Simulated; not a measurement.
# LuNi2P2, r2SCAN with spin-orbit coupling: a self-consistent calculation at fixed positions

Program: an electronic-structure code (development build), plane waves with its own PAW datasets. The cell is a known structure type with other elements put in, at an estimated volume. It was generated, and needn't be a real material.

## Input

Lengths are in Å, energies in eV and positions fractional. Keys for the starting density, mixing and convergence are left out.

```yaml
crystal:
  lattice:
    - [0.0, 3.852679, 0.0]
    - [3.852679, 0.0, 0.0]
    - [1.926339, 1.926339, -4.674191]
  atoms:
    - { symbol: Lu, position: [0.0, 0.0, 0.0] }
    - { symbol: Ni, position: [0.75, 0.25, 0.5], spin: 2, spin_axis: [0.35606, 0.35606, -0.86397] }
    - { symbol: Ni, position: [0.25, 0.75, 0.5], spin: 2, spin_axis: [0.35606, 0.35606, -0.86397] }
    - { symbol: P, position: [0.376, 0.376, 0.248] }
    - { symbol: P, position: [0.624, 0.624, 0.752] }
kpoints:
  mp_grid: { grid: [5, 5, 4], shift: [0.5, 0.5, 0.5] }
magnetization:
  noncollinear: true
  spin_orbit: true
scf:
  occupations: { method: cold, width: 0.0161 }
hamiltonian:
  pseudopotentials: { kind: paw_fr }
  xc: r2scan
basis:
  ecutwfc: 500
```

## Result

- Free energy: -27929.4147 eV per cell, -5585.8829 eV per atom (its zero depends on the PAW datasets)
- Energy extrapolated to zero smearing: -27929.4147 eV per cell
- Valence electrons: 71
- k-points at the start of the run: 30
- Spin: spinor wavefunctions
- Total spin moment of the cell: about (0.0, 0.0, 0.0) μB

Electrons near each atom are the smooth valence density's integral over a sphere (radii in Å: Lu 1.40, Ni 1.38, P 1.39). The spheres may overlap, only waves up to 11 Å⁻¹ are summed, and the values aren't ionic charges. The spin moments are the program's own, under a smooth weight round each atom that overlaps its neighbours', so an atom can show some of a neighbour's spin and they needn't add up to the total.

| Atom | Electrons | Spin moment (x, y, z), μB |
|---|---|---|
| Lu 1 | 22.93 | 0.00, 0.00, 0.00 |
| Ni 2 | 18.29 | 0.00, 0.00, -0.01 |
| Ni 3 | 18.29 | 0.00, 0.00, -0.01 |
| P 4 | 5.07 | 0.00, 0.00, 0.00 |
| P 5 | 5.07 | 0.00, 0.00, 0.00 |

Long-wave Fourier components of the smooth valence density, as its integral over the cell times exp(-iG·r), in electrons:

| h k l | d, Å | Re | Im |
|---|---|---|---|
| 0 0 1 | 4.674 | -10.9 | 0.00 |
| 0 1 0 | 3.562 | 15.4 | 0.00 |
| 1 0 0 | 3.562 | 15.4 | 0.00 |
| 0 1 1 | 3.562 | 15.4 | 0.00 |
| 1 0 1 | 3.562 | 15.4 | 0.00 |
| 1 -1 0 | 2.724 | -7.13 | 0.00 |
| 1 1 1 | 2.724 | -7.11 | 0.00 |
| 0 1 -1 | 2.423 | 16.2 | 0.00 |
| 1 0 -1 | 2.423 | 16.2 | 0.00 |
| 0 1 2 | 2.423 | 16.2 | 0.00 |
| 1 0 2 | 2.423 | 16.2 | 0.00 |
| 1 1 0 | 2.354 | 38.3 | 0.00 |
| 1 -1 1 | 2.354 | 38.3 | 0.00 |
| 1 -1 -1 | 2.354 | 38.3 | 0.00 |

This state isn't known to be the ground state.
